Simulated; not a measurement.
# Pb4Re4, r2SCAN: a self-consistent calculation at fixed positions

Program: an electronic-structure code (development build), plane waves with its own PAW datasets. The cell is a known structure type with other elements put in, at an estimated volume. It was generated, and needn't be a real material.

## Input

Lengths are in Å, energies in eV and positions fractional. Keys for the starting density, mixing and convergence are left out.

```yaml
crystal:
  lattice:
    - [6.1262197, 0.0, 0.0]
    - [0.0, 5.70759035, 0.0]
    - [0.0, 0.0, 4.94081214]
  atoms:
    - { symbol: Pb, position: [0.2297, 0.9884, 0.25] }
    - { symbol: Pb, position: [0.7703, 0.0116, 0.75] }
    - { symbol: Pb, position: [0.2297, 0.5116, 0.75] }
    - { symbol: Pb, position: [0.7703, 0.4884, 0.25] }
    - { symbol: Re, position: [0.8653, 0.0917, 0.25] }
    - { symbol: Re, position: [0.1347, 0.9083, 0.75] }
    - { symbol: Re, position: [0.8653, 0.4083, 0.75] }
    - { symbol: Re, position: [0.1347, 0.5917, 0.25] }
kpoints:
  mp_grid: { grid: [3, 3, 4], shift: [0.0, 0.5, 0.0] }
magnetization:
  spin_polarized: false
scf:
  occupations: { method: fermi_dirac }
  lower_state_search: "off"
hamiltonian:
  pseudopotentials: { kind: paw }
  xc: r2scan
basis:
  ecutwfc: 500
```

## Result

- Free energy: -91182.5074 eV per cell, -11397.8134 eV per atom (its zero depends on the PAW datasets)
- Energy extrapolated to zero smearing: -91182.3888 eV per cell
- Valence electrons: 116
- k-points at the start of the run: 12
- Spin: not polarised

Electrons near each atom are the smooth valence density's integral over a sphere (radii in Å: Pb 1.40, Re 1.40). The spheres may overlap, only waves up to 11 Å⁻¹ are summed, and the values aren't ionic charges.

| Atom | Electrons |
|---|---|
| Pb 1 | 12.86 |
| Pb 2 | 12.86 |
| Pb 3 | 12.86 |
| Pb 4 | 12.86 |
| Re 5 | 14.18 |
| Re 6 | 14.18 |
| Re 7 | 14.18 |
| Re 8 | 14.18 |

Long-wave Fourier components of the smooth valence density, as its integral over the cell times exp(-iG·r), in electrons:

| h k l | d, Å | Re | Im |
|---|---|---|---|
| 1 0 0 | 6.126 | 40.1 | 0.00 |
| 1 1 0 | 4.176 | 20.6 | 0.00 |
| 1 -1 0 | 4.176 | -20.6 | 0.00 |
| 1 1 1 | 3.189 | -9.43 | 0.00 |
| 1 1 -1 | 3.189 | 9.43 | 0.00 |
| 1 -1 1 | 3.189 | -9.43 | 0.00 |
| 1 -1 -1 | 3.189 | 9.43 | 0.00 |
| 2 0 0 | 3.063 | -33.5 | 0.00 |
| 0 2 0 | 2.854 | 40.7 | 0.00 |
| 2 1 0 | 2.699 | 16.3 | 0.00 |
| 2 -1 0 | 2.699 | -16.3 | 0.00 |
| 1 2 0 | 2.587 | 10.6 | 0.00 |
| 1 -2 0 | 2.587 | 10.6 | 0.00 |
| 0 2 1 | 2.471 | -20.4 | 0.00 |

This state isn't known to be the ground state.
